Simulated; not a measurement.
# Mg4Sn4Sr4, r2SCAN: a self-consistent calculation at fixed positions

Program: an electronic-structure code (development build), plane waves with its own PAW datasets. The cell is strained, with displaced atoms. It was generated, and needn't be a real material.

## Input

Lengths are in Å, energies in eV and positions fractional. Keys for the starting density, mixing and convergence are left out.

```yaml
crystal:
  lattice:
    - [8.301226, 0.176742, 0.028343]
    - [0.106304, 4.967097, 0.145688]
    - [0.030318, 0.2591, 8.640565]
  atoms:
    - { symbol: Mg, position: [0.619421, 0.222954, 0.103204] }
    - { symbol: Mg, position: [0.820676, 0.816024, 0.560844] }
    - { symbol: Mg, position: [0.149181, 0.255268, 0.438983] }
    - { symbol: Mg, position: [0.353095, 0.821702, 0.936038] }
    - { symbol: Sn, position: [0.275514, 0.227979, 0.128982] }
    - { symbol: Sn, position: [0.19623, 0.718848, 0.642785] }
    - { symbol: Sn, position: [0.761946, 0.289507, 0.377338] }
    - { symbol: Sn, position: [0.704843, 0.738047, 0.911552] }
    - { symbol: Sr, position: [0.525084, 0.2319, 0.709964] }
    - { symbol: Sr, position: [0.98461, 0.72755, 0.185102] }
    - { symbol: Sr, position: [0.001464, 0.280104, 0.811579] }
    - { symbol: Sr, position: [0.499214, 0.785629, 0.310671] }
kpoints:
  mp_grid: { grid: [2, 4, 2], shift: [0.5, 0.5, 0.0] }
magnetization:
  spin_polarized: false
scf:
  occupations: { method: fermi_dirac }
  lower_state_search: "off"
hamiltonian:
  pseudopotentials: { kind: paw }
  xc: r2scan
basis:
  ecutwfc: 500
```

## Result

- Free energy: -46086.8394 eV per cell, -3840.5700 eV per atom (its zero depends on the PAW datasets)
- Energy extrapolated to zero smearing: -46086.8236 eV per cell
- Valence electrons: 136
- k-points at the start of the run: 8
- Spin: not polarised

Electrons near each atom are the smooth valence density's integral over a sphere (radii in Å: Mg 1.40, Sn 1.40, Sr 1.40). The spheres may overlap, only waves up to 11 Å⁻¹ are summed, and the values aren't ionic charges.

| Atom | Electrons |
|---|---|
| Mg 1 | 8.97 |
| Mg 2 | 8.84 |
| Mg 3 | 8.81 |
| Mg 4 | 8.91 |
| Sn 5 | 12.41 |
| Sn 6 | 12.33 |
| Sn 7 | 12.42 |
| Sn 8 | 12.38 |
| Sr 9 | 8.02 |
| Sr 10 | 8.02 |
| Sr 11 | 8.03 |
| Sr 12 | 8.06 |

Long-wave Fourier components of the smooth valence density, as the integral over the cell of the density times exp(-iG·r), in electrons:

| h k l | d, Å | Re | Im |
|---|---|---|---|
| 0 0 1 | 8.629 | 2.65 | -3.05 |
| 1 0 0 | 8.296 | -3.31 | 2.22 |
| 1 0 1 | 5.995 | -12.2 | 0.92 |
| 1 0 -1 | 5.965 | -17.9 | -5.70 |
| 0 1 0 | 4.957 | 4.05 | -1.29 |
| 0 1 1 | 4.412 | -14.9 | 2.70 |
| 1 1 0 | 4.337 | -9.19 | -0.27 |
| 0 0 2 | 4.315 | 2.28 | -1.64 |
| 0 1 -1 | 4.193 | 21.8 | 3.30 |
| 1 -1 0 | 4.178 | -4.92 | -2.76 |
| 2 0 0 | 4.148 | -21.6 | -9.81 |
| 1 1 1 | 3.962 | -12.3 | -2.17 |
| 1 0 2 | 3.836 | -17.5 | 1.82 |
| 1 -1 -1 | 3.832 | 8.21 | -3.43 |

This state isn't known to be the ground state.
